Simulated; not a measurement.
# CO2H4F2, r2SCAN: a self-consistent calculation at fixed positions

Program: an electronic-structure code (development build), plane waves with its own PAW datasets. The system is an isolated atom, molecule or cluster in a periodic box.

## Input

Lengths are in Å, energies in eV and positions fractional. Keys for the starting density, mixing and convergence are left out.

```yaml
crystal:
  lattice:
    - [12.226253, 0.0, 0.0]
    - [0.0, 12.226253, 0.0]
    - [0.0, 0.0, 12.226253]
  atoms:
    - { symbol: C, position: [0.5, 0.5, 0.5] }
    - { symbol: O, position: [0.560359498, 0.560359498, 0.560359498] }
    - { symbol: H, position: [0.561931295, 0.561931295, 0.639665826] }
    - { symbol: H, position: [0.613754316, 0.613754316, 0.536019784] }
    - { symbol: O, position: [0.560359498, 0.439640502, 0.439640502] }
    - { symbol: H, position: [0.613754316, 0.386245684, 0.463980216] }
    - { symbol: H, position: [0.561931295, 0.438068705, 0.360334174] }
    - { symbol: F, position: [0.438368347, 0.561631653, 0.438368347] }
    - { symbol: F, position: [0.438368347, 0.438368347, 0.561631653] }
kpoints:
  mp_grid: { grid: [1, 1, 1], shift: [0.0, 0.0, 0.0] }
magnetization:
  spin_polarized: false
scf:
  occupations: { method: fermi_dirac }
  lower_state_search: "off"
hamiltonian:
  pseudopotentials: { kind: paw }
  xc: r2scan
basis:
  ecutwfc: 500
```

## Result

- Free energy: -3060.3585 eV per cell, -340.0398 eV per atom (its zero depends on the PAW datasets)
- Energy extrapolated to zero smearing: -3060.3408 eV per cell
- Valence electrons: 34
- k-points at the start of the run: 1
- Spin: not polarised

Electrons near each atom are the smooth valence density's integral over a sphere (radii in Å: C 1.06, O 0.95, H 0.66, F 0.96). The spheres may overlap, only waves up to 11 Å⁻¹ are summed, and the values aren't ionic charges.

| Atom | Electrons |
|---|---|
| C 1 | 6.85 |
| O 2 | 6.37 |
| H 3 | 1.00 |
| H 4 | 1.00 |
| O 5 | 6.37 |
| H 6 | 1.00 |
| H 7 | 1.00 |
| F 8 | 6.93 |
| F 9 | 6.93 |

Long-wave Fourier components of the smooth valence density, as its integral over the cell times exp(-iG·r), in electrons:

| h k l | d, Å | Re | Im |
|---|---|---|---|
| 0 0 1 | 12.226 | -30.3 | 0.00 |
| 0 1 0 | 12.226 | -30.5 | 0.00 |
| 1 0 0 | 12.226 | -30.4 | 1.27 |
| 0 1 1 | 8.645 | 26.9 | 0.00 |
| 0 1 -1 | 8.645 | 27.7 | 0.00 |
| 1 0 1 | 8.645 | 27.2 | -0.86 |
| 1 0 -1 | 8.645 | 27.2 | -0.86 |
| 1 1 0 | 8.645 | 27.4 | -0.80 |
| 1 -1 0 | 8.645 | 27.4 | -0.80 |
| 1 1 1 | 7.059 | -24.4 | -1.14 |
| 1 1 -1 | 7.059 | -24.9 | 2.13 |
| 1 -1 1 | 7.059 | -24.9 | 2.13 |
| 1 -1 -1 | 7.059 | -24.4 | -1.14 |
| 0 0 2 | 6.113 | 21.6 | 0.00 |

This state isn't known to be the ground state.
